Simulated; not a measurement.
# Se4HgIn2, a composed functional: a self-consistent calculation at fixed positions

Program: an electronic-structure code (development build), plane waves with its own PAW datasets. The cell is a known structure type with other elements put in, at an estimated volume, with no exact symmetry. It was generated, and needn't be a real material.

## Input

Lengths are in Å, energies in eV and positions fractional. Keys for the starting density, mixing and convergence are left out.

```yaml
crystal:
  lattice:
    - [0.27683689, 5.80971064, 0.16009094]
    - [5.69101487, 0.27683689, 0.00596933]
    - [2.97781582, 2.87940563, -5.81703539]
  atoms:
    - { symbol: Se, position: [0.368968, 0.384036, 0.707875] }
    - { symbol: Se, position: [0.557933, 0.048886, 0.295461] }
    - { symbol: Se, position: [0.846183, 0.852791, 0.722034] }
    - { symbol: Se, position: [0.167515, 0.601016, 0.223413] }
    - { symbol: Hg, position: [0.034369, 0.996275, 0.051989] }
    - { symbol: In, position: [0.719606, 0.250171, 0.492651] }
    - { symbol: In, position: [0.515204, 0.520667, 0.974642] }
kpoints:
  mp_grid: { grid: [4, 4, 3], shift: [0.5, 0.5, 0.0] }
magnetization:
  spin_polarized: false
scf:
  occupations: { method: fermi_dirac }
  lower_state_search: "off"
hamiltonian:
  pseudopotentials: { kind: paw }
  xc: { exchange: { rpw86: 0.39, slater: 0.61 }, correlation: pbe }
basis:
  ecutwfc: 420
```

## Result

- Free energy: -46229.7063 eV per cell, -6604.2438 eV per atom (its zero depends on the PAW datasets)
- Energy extrapolated to zero smearing: -46229.7056 eV per cell
- Valence electrons: 110
- k-points at the start of the run: 24
- Spin: not polarised

Electrons near each atom are the smooth valence density's integral over a sphere (radii in Å: Se 1.40, Hg 1.40, In 1.40). The spheres may overlap, only waves up to 11 Å⁻¹ are summed, and the values aren't ionic charges.

| Atom | Electrons |
|---|---|
| Se 1 | 15.12 |
| Se 2 | 14.91 |
| Se 3 | 15.17 |
| Se 4 | 15.37 |
| Hg 5 | 18.70 |
| In 6 | 11.70 |
| In 7 | 11.75 |

Long-wave Fourier components of the smooth valence density, as the integral over the cell of the density times exp(-iG·r), in electrons:

| h k l | d, Å | Re | Im |
|---|---|---|---|
| 0 0 1 | 5.893 | 8.45 | -4.19 |
| 1 0 0 | 5.309 | -3.65 | 1.81 |
| 0 1 1 | 5.114 | 2.84 | 4.63 |
| 0 1 0 | 5.107 | 6.49 | -2.70 |
| 1 0 1 | 5.082 | 3.65 | -17.7 |
| 1 1 1 | 4.259 | 13.2 | -11.8 |
| 1 -1 0 | 3.868 | 15.5 | 2.57 |
| 1 1 0 | 3.518 | 18.8 | 39.8 |
| 1 1 2 | 3.389 | 44.5 | -48.9 |
| 1 0 -1 | 3.337 | 18.8 | -10.3 |
| 1 -1 -1 | 3.292 | 22.1 | -42.2 |
| 0 1 2 | 3.232 | 7.35 | -11.8 |
| 0 1 -1 | 3.227 | -0.04 | 19.9 |
| 1 -1 1 | 3.178 | 26.6 | 39.5 |

This state isn't known to be the ground state.
